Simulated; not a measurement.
# Ru2Zr2, r2SCAN: a self-consistent calculation at fixed positions

Program: an electronic-structure code (development build), plane waves with its own PAW datasets. The cell is strained, with displaced atoms. It was generated, and needn't be a real material.

## Input

Lengths are in Å, energies in eV and positions fractional. Keys for the starting density, mixing and convergence are left out.

```yaml
crystal:
  lattice:
    - [3.15256, 6.0e-05, -3.127785]
    - [-0.003885, 3.157896, -0.003945]
    - [3.147318, -0.007829, 3.122543]
  atoms:
    - { symbol: Ru, position: [0.996147, 0.95175, 0.002812] }
    - { symbol: Ru, position: [0.460468, 0.019247, 0.481508] }
    - { symbol: Zr, position: [0.954902, 0.51559, 0.463293] }
    - { symbol: Zr, position: [0.458597, 0.487647, 0.938283] }
kpoints:
  mp_grid: { grid: [4, 6, 4], shift: [0.5, 0.5, 0.0] }
magnetization:
  spin_polarized: false
scf:
  occupations: { method: cold, width: 0.2776 }
  lower_state_search: "off"
hamiltonian:
  pseudopotentials: { kind: paw }
  xc: r2scan
basis:
  ecutwfc: 500
```

## Result

- Free energy: -20173.1293 eV per cell, -5043.2823 eV per atom (its zero depends on the PAW datasets)
- Energy extrapolated to zero smearing: -20173.1316 eV per cell
- Valence electrons: 56
- k-points at the start of the run: 48
- Spin: not polarised

Electrons near each atom are the smooth valence density's integral over a sphere (radii in Å: Ru 1.40, Zr 1.40). The spheres may overlap, only waves up to 11 Å⁻¹ are summed, and the values aren't ionic charges.

| Atom | Electrons |
|---|---|
| Ru 1 | 15.58 |
| Ru 2 | 15.57 |
| Zr 3 | 10.48 |
| Zr 4 | 10.51 |

Long-wave Fourier components of the smooth valence density, as the integral over the cell of the density times exp(-iG·r), in electrons:

| h k l | d, Å | Re | Im |
|---|---|---|---|
| 1 0 0 | 4.441 | 0.33 | -2.63 |
| 0 0 1 | 4.433 | -0.32 | -0.42 |
| 0 1 0 | 3.158 | 7.24 | 1.96 |
| 1 0 1 | 3.150 | 9.18 | -3.27 |
| 1 0 -1 | 3.125 | 7.67 | 2.24 |
| 0 1 -1 | 2.576 | -0.24 | 4.49 |
| 1 1 0 | 2.574 | -0.56 | 2.38 |
| 1 -1 0 | 2.574 | 0.50 | -6.21 |
| 0 1 1 | 2.568 | 0.15 | 0.88 |
| 1 -1 1 | 2.233 | 19.0 | 5.47 |
| 1 1 1 | 2.227 | 19.5 | 7.83 |
| 1 1 -1 | 2.224 | 20.8 | 2.02 |
| 2 0 0 | 2.220 | 19.3 | 7.51 |
| 1 -1 -1 | 2.219 | 20.6 | -0.26 |

This state isn't known to be the ground state.
